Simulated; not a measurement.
# Fe12B4, r2SCAN: a self-consistent calculation at fixed positions

Program: an electronic-structure code (development build), plane waves with its own PAW datasets. The cell is a known structure type with other elements put in, at an estimated volume. It was generated, and needn't be a real material.

## Input

Lengths are in Å, energies in eV and positions fractional. Keys for the starting density, mixing and convergence are left out.

```yaml
crystal:
  lattice:
    - [5.25220179, 0.0, 0.0]
    - [0.0, 6.67062821, 0.0]
    - [0.0, 0.0, 4.43434323]
  atoms:
    - { symbol: Fe, position: [0.186, 0.063, 0.328] }
    - { symbol: Fe, position: [0.314, 0.937, 0.828] }
    - { symbol: Fe, position: [0.686, 0.437, 0.172] }
    - { symbol: Fe, position: [0.814, 0.563, 0.672] }
    - { symbol: Fe, position: [0.814, 0.937, 0.672] }
    - { symbol: Fe, position: [0.686, 0.063, 0.172] }
    - { symbol: Fe, position: [0.314, 0.563, 0.828] }
    - { symbol: Fe, position: [0.186, 0.437, 0.328] }
    - { symbol: Fe, position: [0.036, 0.25, 0.852] }
    - { symbol: Fe, position: [0.464, 0.75, 0.352] }
    - { symbol: Fe, position: [0.536, 0.25, 0.648] }
    - { symbol: Fe, position: [0.964, 0.75, 0.148] }
    - { symbol: B, position: [0.89, 0.25, 0.45] }
    - { symbol: B, position: [0.61, 0.75, 0.95] }
    - { symbol: B, position: [0.39, 0.25, 0.05] }
    - { symbol: B, position: [0.11, 0.75, 0.55] }
kpoints:
  mp_grid: { grid: [4, 3, 4], shift: [0.0, 0.0, 0.0] }
magnetization:
  spin_polarized: false
scf:
  occupations: { method: fermi_dirac }
  lower_state_search: "off"
hamiltonian:
  pseudopotentials: { kind: paw }
  xc: r2scan
basis:
  ecutwfc: 500
```

## Result

- Free energy: -54450.5106 eV per cell, -3403.1569 eV per atom (its zero depends on the PAW datasets)
- Energy extrapolated to zero smearing: -54450.0396 eV per cell
- Valence electrons: 204
- k-points at the start of the run: 18
- Spin: not polarised

Electrons near each atom are the smooth valence density's integral over a sphere (radii in Å: Fe 1.40, B 1.15). The spheres may overlap, only waves up to 11 Å⁻¹ are summed, and the values aren't ionic charges.

| Atom | Electrons |
|---|---|
| Fe 1 | 16.29 |
| Fe 2 | 16.29 |
| Fe 3 | 16.29 |
| Fe 4 | 16.29 |
| Fe 5 | 16.29 |
| Fe 6 | 16.29 |
| Fe 7 | 16.29 |
| Fe 8 | 16.29 |
| Fe 9 | 16.26 |
| Fe 10 | 16.26 |
| Fe 11 | 16.26 |
| Fe 12 | 16.26 |
| B 13 | 3.37 |
| B 14 | 3.37 |
| B 15 | 3.37 |
| B 16 | 3.37 |

Long-wave Fourier components of the smooth valence density, as its integral over the cell times exp(-iG·r), in electrons:

| h k l | d, Å | Re | Im |
|---|---|---|---|
| 0 1 1 | 3.693 | 3.94 | 0.00 |
| 0 1 -1 | 3.693 | -3.94 | 0.00 |
| 1 0 1 | 3.388 | 5.62 | 0.00 |
| 1 0 -1 | 3.388 | 5.62 | 0.00 |
| 0 2 0 | 3.335 | 13.1 | 0.00 |
| 1 1 1 | 3.021 | 5.77 | 0.00 |
| 1 1 -1 | 3.021 | 5.77 | 0.00 |
| 1 -1 1 | 3.021 | -5.77 | 0.00 |
| 1 -1 -1 | 3.021 | -5.77 | 0.00 |
| 2 0 0 | 2.626 | -19.7 | 0.00 |
| 2 1 0 | 2.444 | -36.0 | 0.00 |
| 2 -1 0 | 2.444 | 36.0 | 0.00 |
| 1 2 1 | 2.377 | -30.1 | 0.00 |
| 1 2 -1 | 2.377 | -30.1 | 0.00 |

This state isn't known to be the ground state.
